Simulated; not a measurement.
# Bi2O9SrTa2, PBE: a self-consistent calculation at fixed positions

Program: an electronic-structure code (development build), plane waves with its own PAW datasets. The cell is strained, with displaced atoms. It was generated, and needn't be a real material.

## Input

Lengths are in Å, energies in eV and positions fractional. Keys for the starting density, mixing and convergence are left out.

```yaml
crystal:
  lattice:
    - [-2.21290314, 1.96431314, 12.56482575]
    - [1.78873658, -1.94032328, 12.49482693]
    - [2.14421851, 1.87163865, -12.5610787]
  atoms:
    - { symbol: Bi, position: [0.20079412, 0.21113477, 0.01198475] }
    - { symbol: Bi, position: [0.81461773, 0.78032899, 0.99888546] }
    - { symbol: O, position: [0.47786065, 0.5074524, 0.98483693] }
    - { symbol: O, position: [0.34752167, 0.32732949, 0.97840538] }
    - { symbol: O, position: [0.66049836, 0.67253195, 0.03227379] }
    - { symbol: Sr, position: [0.02499001, 0.01565124, 0.03536095] }
    - { symbol: O, position: [0.7501126, 0.26857635, 0.52296686] }
    - { symbol: O, position: [0.24455168, 0.75868674, 0.4978388] }
    - { symbol: O, position: [0.60861361, 0.08184665, 0.53669741] }
    - { symbol: O, position: [0.04916801, 0.56616807, 0.4730568] }
    - { symbol: O, position: [0.4228612, 0.93428927, 0.50601157] }
    - { symbol: O, position: [0.91578089, 0.4282396, 0.50338719] }
    - { symbol: Ta, position: [0.40286284, 0.41858364, 0.98731633] }
    - { symbol: Ta, position: [0.57522146, 0.56366209, 0.97526089] }
kpoints:
  mp_grid: { grid: [5, 5, 7], shift: [0.0, 0.5, 0.5] }
magnetization:
  spin_polarized: false
scf:
  occupations: { method: fermi_dirac, width: 0.1475 }
  lower_state_search: "off"
hamiltonian:
  pseudopotentials: { kind: paw }
  xc: pbe
basis:
  ecutwfc: 420
```

## Result

- Free energy: -53317.1502 eV per cell, -3808.3679 eV per atom (its zero depends on the PAW datasets)
- Energy extrapolated to zero smearing: -53317.1457 eV per cell
- Valence electrons: 120
- k-points at the start of the run: 88
- Spin: not polarised

Electrons near each atom are the smooth valence density's integral over a sphere (radii in Å: Bi 1.40, O 0.95, Sr 1.40, Ta 1.40). The spheres may overlap, only waves up to 11 Å⁻¹ are summed, and the values aren't ionic charges.

| Atom | Electrons |
|---|---|
| Bi 1 | 12.56 |
| Bi 2 | 12.65 |
| O 3 | 5.80 |
| O 4 | 5.82 |
| O 5 | 5.83 |
| Sr 6 | 8.12 |
| O 7 | 5.70 |
| O 8 | 5.69 |
| O 9 | 5.84 |
| O 10 | 5.88 |
| O 11 | 5.82 |
| O 12 | 5.87 |
| Ta 13 | 12.66 |
| Ta 14 | 12.73 |

Long-wave Fourier components of the smooth valence density, as the integral over the cell of the density times exp(-iG·r), in electrons:

| h k l | d, Å | Re | Im |
|---|---|---|---|
| 1 1 -1 | 12.524 | 2.93 | -0.23 |
| 2 2 -2 | 6.262 | 6.63 | -1.02 |
| 3 3 -3 | 4.175 | -21.6 | -1.66 |
| 1 0 -1 | 3.902 | -11.7 | 0.75 |
| 0 1 0 | 3.862 | -14.9 | -1.68 |
| 1 0 0 | 3.791 | -11.0 | -0.88 |
| 0 1 -1 | 3.789 | -15.9 | 1.15 |
| 2 1 -2 | 3.603 | -5.87 | -0.02 |
| 1 2 -1 | 3.510 | -4.60 | -1.20 |
| 2 1 -1 | 3.486 | -2.94 | -0.98 |
| 1 2 -2 | 3.483 | -5.24 | 0.50 |
| 3 2 -3 | 3.144 | 30.6 | 0.68 |
| 4 4 -4 | 3.131 | -13.5 | -2.74 |
| 3 2 -2 | 3.046 | 27.3 | -3.38 |

This state isn't known to be the ground state.
